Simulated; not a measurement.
# W, r2SCAN: a self-consistent calculation at fixed positions

Program: an electronic-structure code (development build), plane waves with its own PAW datasets. The cell matches entry 9006510 of the Crystallography Open Database, at 1.012 times its volume per atom.

## Input

Lengths are in Å, energies in eV and positions fractional. Keys for the starting density, mixing and convergence are left out.

```yaml
crystal:
  lattice:
    - [-1.62306812, 1.62306812, 1.62306812]
    - [1.62306812, -1.62306812, 1.62306812]
    - [1.62306812, 1.62306812, -1.62306812]
  atoms:
    - { symbol: W, position: [0.0, 0.0, 0.0] }
kpoints:
  mp_grid: { grid: [8, 8, 8], shift: [0.0, 0.0, 0.0] }
magnetization:
  spin_polarized: false
scf:
  occupations: { method: fermi_dirac, width: 0.0586 }
  lower_state_search: "off"
hamiltonian:
  pseudopotentials: { kind: paw }
  xc: r2scan
basis:
  ecutwfc: 500
```

## Result

- Free energy: -10397.2262 eV per cell, -10397.2262 eV per atom (its zero depends on the PAW datasets)
- Energy extrapolated to zero smearing: -10397.2259 eV per cell
- Valence electrons: 14
- k-points at the start of the run: 29
- Spin: not polarised

Electrons near each atom are the smooth valence density's integral over a sphere (radii in Å: W 1.40). The spheres may overlap, only waves up to 11 Å⁻¹ are summed, and the values aren't ionic charges.

| Atom | Electrons |
|---|---|
| W 1 | 12.46 |

Long-wave Fourier components of the smooth valence density, as its integral over the cell times exp(-iG·r), in electrons:

| h k l | d, Å | Re | Im |
|---|---|---|---|
| 0 0 1 | 2.295 | 4.98 | 0.00 |
| 0 1 0 | 2.295 | 4.98 | 0.00 |
| 0 1 -1 | 2.295 | 4.98 | 0.00 |
| 1 0 0 | 2.295 | 4.98 | 0.00 |
| 1 0 -1 | 2.295 | 4.98 | 0.00 |
| 1 -1 0 | 2.295 | 4.98 | 0.00 |
| 1 1 -1 | 1.623 | 2.30 | 0.00 |
| 1 -1 1 | 1.623 | 2.30 | 0.00 |
| 1 -1 -1 | 1.623 | 2.30 | 0.00 |
| 0 1 1 | 1.325 | 1.16 | 0.00 |
| 0 1 -2 | 1.325 | 1.16 | 0.00 |
| 0 2 -1 | 1.325 | 1.16 | 0.00 |
| 1 0 1 | 1.325 | 1.16 | 0.00 |
| 1 1 0 | 1.325 | 1.16 | 0.00 |

This state isn't known to be the ground state.
